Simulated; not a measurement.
# Mg4Pb4Li8, PBE: a self-consistent calculation at fixed positions

Program: an electronic-structure code (development build), plane waves with its own PAW datasets. The cell is strained, with displaced atoms. It was generated, and needn't be a real material.

## Input

Lengths are in Å, energies in eV and positions fractional. Keys for the starting density, mixing and convergence are left out.

```yaml
crystal:
  lattice:
    - [-3.353996, 6.587574, 3.438818]
    - [3.292033, -3.302786, 6.833672]
    - [3.450083, 3.365631, -0.047602]
  atoms:
    - { symbol: Mg, position: [0.010263, 0.012027, 0.999985] }
    - { symbol: Mg, position: [0.962622, 0.517207, 0.528454] }
    - { symbol: Mg, position: [0.495269, 0.730961, 0.758661] }
    - { symbol: Mg, position: [0.495884, 0.24483, 0.205013] }
    - { symbol: Pb, position: [0.302997, 0.348985, 0.896316] }
    - { symbol: Pb, position: [0.236002, 0.86317, 0.409459] }
    - { symbol: Pb, position: [0.738513, 0.093654, 0.59771] }
    - { symbol: Pb, position: [0.76572, 0.623125, 0.09422] }
    - { symbol: Li, position: [0.119361, 0.182379, 0.491248] }
    - { symbol: Li, position: [0.092099, 0.69855, 0.954317] }
    - { symbol: Li, position: [0.635239, 0.900253, 0.198915] }
    - { symbol: Li, position: [0.58517, 0.441894, 0.754573] }
    - { symbol: Li, position: [0.37884, 0.513815, 0.286382] }
    - { symbol: Li, position: [0.392974, 0.057364, 0.800293] }
    - { symbol: Li, position: [0.853463, 0.3118, 0.09286] }
    - { symbol: Li, position: [0.88188, 0.797598, 0.556338] }
kpoints:
  mp_grid: { grid: [3, 3, 4], shift: [0.5, 0.0, 0.0] }
magnetization:
  spin_polarized: false
scf:
  occupations: { method: fermi_dirac }
  lower_state_search: "off"
hamiltonian:
  pseudopotentials: { kind: paw }
  xc: pbe
basis:
  ecutwfc: 420
```

## Result

- Free energy: -56959.9754 eV per cell, -3559.9985 eV per atom (its zero depends on the PAW datasets)
- Energy extrapolated to zero smearing: -56959.9040 eV per cell
- Valence electrons: 120
- k-points at the start of the run: 19
- Spin: not polarised

Electrons near each atom are the smooth valence density's integral over a sphere (radii in Å: Mg 1.40, Pb 1.40, Li 1.40). The spheres may overlap, only waves up to 11 Å⁻¹ are summed, and the values aren't ionic charges.

| Atom | Electrons |
|---|---|
| Mg 1 | 8.83 |
| Mg 2 | 8.86 |
| Mg 3 | 8.82 |
| Mg 4 | 8.97 |
| Pb 5 | 12.28 |
| Pb 6 | 12.11 |
| Pb 7 | 12.13 |
| Pb 8 | 12.22 |
| Li 9 | 2.69 |
| Li 10 | 2.82 |
| Li 11 | 2.78 |
| Li 12 | 3.16 |
| Li 13 | 2.85 |
| Li 14 | 2.85 |
| Li 15 | 2.68 |
| Li 16 | 2.87 |

Long-wave Fourier components of the smooth valence density, as the integral over the cell of the density times exp(-iG·r), in electrons:

| h k l | d, Å | Re | Im |
|---|---|---|---|
| 0 1 0 | 8.189 | 1.11 | 1.45 |
| 1 0 0 | 7.780 | -3.27 | 2.21 |
| 1 -1 0 | 6.090 | 6.34 | -8.93 |
| 1 1 0 | 5.277 | -0.02 | 4.04 |
| 0 0 1 | 4.644 | 3.24 | 2.84 |
| 1 0 1 | 4.561 | -4.55 | -3.39 |
| 0 1 1 | 4.104 | -7.47 | -5.44 |
| 0 2 0 | 4.094 | -1.10 | -3.66 |
| 1 -1 1 | 4.069 | 9.71 | -2.31 |
| 0 1 -1 | 3.978 | -7.94 | -5.12 |
| 1 1 1 | 3.906 | -4.00 | 0.27 |
| 2 0 0 | 3.890 | -2.93 | 8.45 |
| 1 -2 0 | 3.857 | -6.89 | 12.6 |
| 2 -1 0 | 3.725 | -7.65 | -10.4 |

This state isn't known to be the ground state.
